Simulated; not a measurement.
# O2SLa2, PBEsol: a self-consistent calculation at fixed positions

Program: an electronic-structure code (development build), plane waves with its own PAW datasets. The cell is a known structure type with other elements put in, at an estimated volume. It was generated, and needn't be a real material.

## Input

Lengths are in Å, energies in eV and positions fractional. Keys for the starting density, mixing and convergence are left out.

```yaml
crystal:
  lattice:
    - [4.050872, 0.0, 0.0]
    - [-2.025436, 3.508162, 0.0]
    - [0.0, 0.0, 6.970457]
  atoms:
    - { symbol: O, position: [0.3333, 0.6667, 0.64] }
    - { symbol: O, position: [0.6667, 0.3333, 0.36] }
    - { symbol: S, position: [0.0, 0.0, 0.0] }
    - { symbol: La, position: [0.3333, 0.6667, 0.29] }
    - { symbol: La, position: [0.6667, 0.3333, 0.71] }
kpoints:
  mp_grid: { grid: [5, 5, 3], shift: [0.0, 0.0, 0.5] }
magnetization:
  spin_polarized: false
scf:
  occupations: { method: fermi_dirac }
  lower_state_search: "off"
hamiltonian:
  pseudopotentials: { kind: paw }
  xc: pbesol
basis:
  ecutwfc: 420
```

## Result

- Free energy: -14339.8601 eV per cell, -2867.9720 eV per atom (its zero depends on the PAW datasets)
- Energy extrapolated to zero smearing: -14339.8601 eV per cell
- Valence electrons: 40
- k-points at the start of the run: 24
- Spin: not polarised

Electrons near each atom are the smooth valence density's integral over a sphere (radii in Å: O 0.95, S 1.32, La 1.40). The spheres may overlap, only waves up to 11 Å⁻¹ are summed, and the values aren't ionic charges.

| Atom | Electrons |
|---|---|
| O 1 | 5.67 |
| O 2 | 5.67 |
| S 3 | 5.33 |
| La 4 | 8.26 |
| La 5 | 8.26 |

Long-wave Fourier components of the smooth valence density, as its integral over the cell times exp(-iG·r), in electrons:

| h k l | d, Å | Re | Im |
|---|---|---|---|
| 0 0 1 | 6.971 | -6.38 | 0.00 |
| 0 1 0 | 3.508 | -6.77 | 0.00 |
| 1 0 0 | 3.508 | -6.77 | 0.00 |
| 1 -1 0 | 3.508 | -6.78 | 0.00 |
| 0 0 2 | 3.485 | -7.34 | 0.00 |
| 0 1 1 | 3.134 | 8.06 | 0.00 |
| 0 1 -1 | 3.134 | 5.99 | 0.00 |
| 1 0 1 | 3.134 | 5.99 | 0.00 |
| 1 0 -1 | 3.134 | 8.06 | 0.00 |
| 1 -1 1 | 3.134 | 8.07 | 0.00 |
| 1 -1 -1 | 3.134 | 6.00 | 0.00 |
| 0 1 2 | 2.473 | 9.09 | 0.00 |
| 0 1 -2 | 2.473 | 0.53 | 0.00 |
| 1 0 2 | 2.473 | 0.53 | 0.00 |

This state isn't known to be the ground state.
